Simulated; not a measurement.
# HfCo, r2SCAN: a self-consistent calculation at fixed positions

Program: an electronic-structure code (development build), plane waves with its own PAW datasets. The cell matches entry 1525530 of the Crystallography Open Database, at 0.994 times its volume per atom.

## Input

Lengths are in Å, energies in eV and positions fractional. Keys for the starting density, mixing and convergence are left out.

```yaml
crystal:
  lattice:
    - [3.15743128, 0.0, 0.0]
    - [0.0, 3.15743128, 0.0]
    - [0.0, 0.0, 3.15743128]
  atoms:
    - { symbol: Hf, position: [0.5, 0.5, 0.5] }
    - { symbol: Co, position: [0.0, 0.0, 0.0] }
kpoints:
  mp_grid: { grid: [6, 6, 6], shift: [0.0, 0.0, 0.0] }
magnetization:
  spin_polarized: false
scf:
  occupations: { method: fermi_dirac, width: 0.047 }
  lower_state_search: "off"
hamiltonian:
  pseudopotentials: { kind: paw }
  xc: r2scan
basis:
  ecutwfc: 500
```

## Result

- Free energy: -20865.1203 eV per cell, -10432.5602 eV per atom (its zero depends on the PAW datasets)
- Energy extrapolated to zero smearing: -20865.1169 eV per cell
- Valence electrons: 43
- k-points at the start of the run: 20
- Spin: not polarised

Electrons near each atom are the smooth valence density's integral over a sphere (radii in Å: Hf 1.40, Co 1.39). The spheres may overlap, only waves up to 11 Å⁻¹ are summed, and the values aren't ionic charges.

| Atom | Electrons |
|---|---|
| Hf 1 | 24.06 |
| Co 2 | 16.94 |

Long-wave Fourier components of the smooth valence density, as its integral over the cell times exp(-iG·r), in electrons:

| h k l | d, Å | Re | Im |
|---|---|---|---|
| 0 0 1 | 3.157 | -4.96 | 0.00 |
| 0 1 0 | 3.157 | -4.96 | 0.00 |
| 1 0 0 | 3.157 | -4.96 | 0.00 |
| 0 1 1 | 2.233 | 24.1 | 0.00 |
| 0 1 -1 | 2.233 | 24.1 | 0.00 |
| 1 0 1 | 2.233 | 24.1 | 0.00 |
| 1 0 -1 | 2.233 | 24.1 | 0.00 |
| 1 1 0 | 2.233 | 24.1 | 0.00 |
| 1 -1 0 | 2.233 | 24.1 | 0.00 |
| 1 1 1 | 1.823 | -2.14 | 0.00 |
| 1 1 -1 | 1.823 | -2.14 | 0.00 |
| 1 -1 1 | 1.823 | -2.14 | 0.00 |
| 1 -1 -1 | 1.823 | -2.14 | 0.00 |
| 0 0 2 | 1.579 | 16.2 | 0.00 |

This state isn't known to be the ground state.
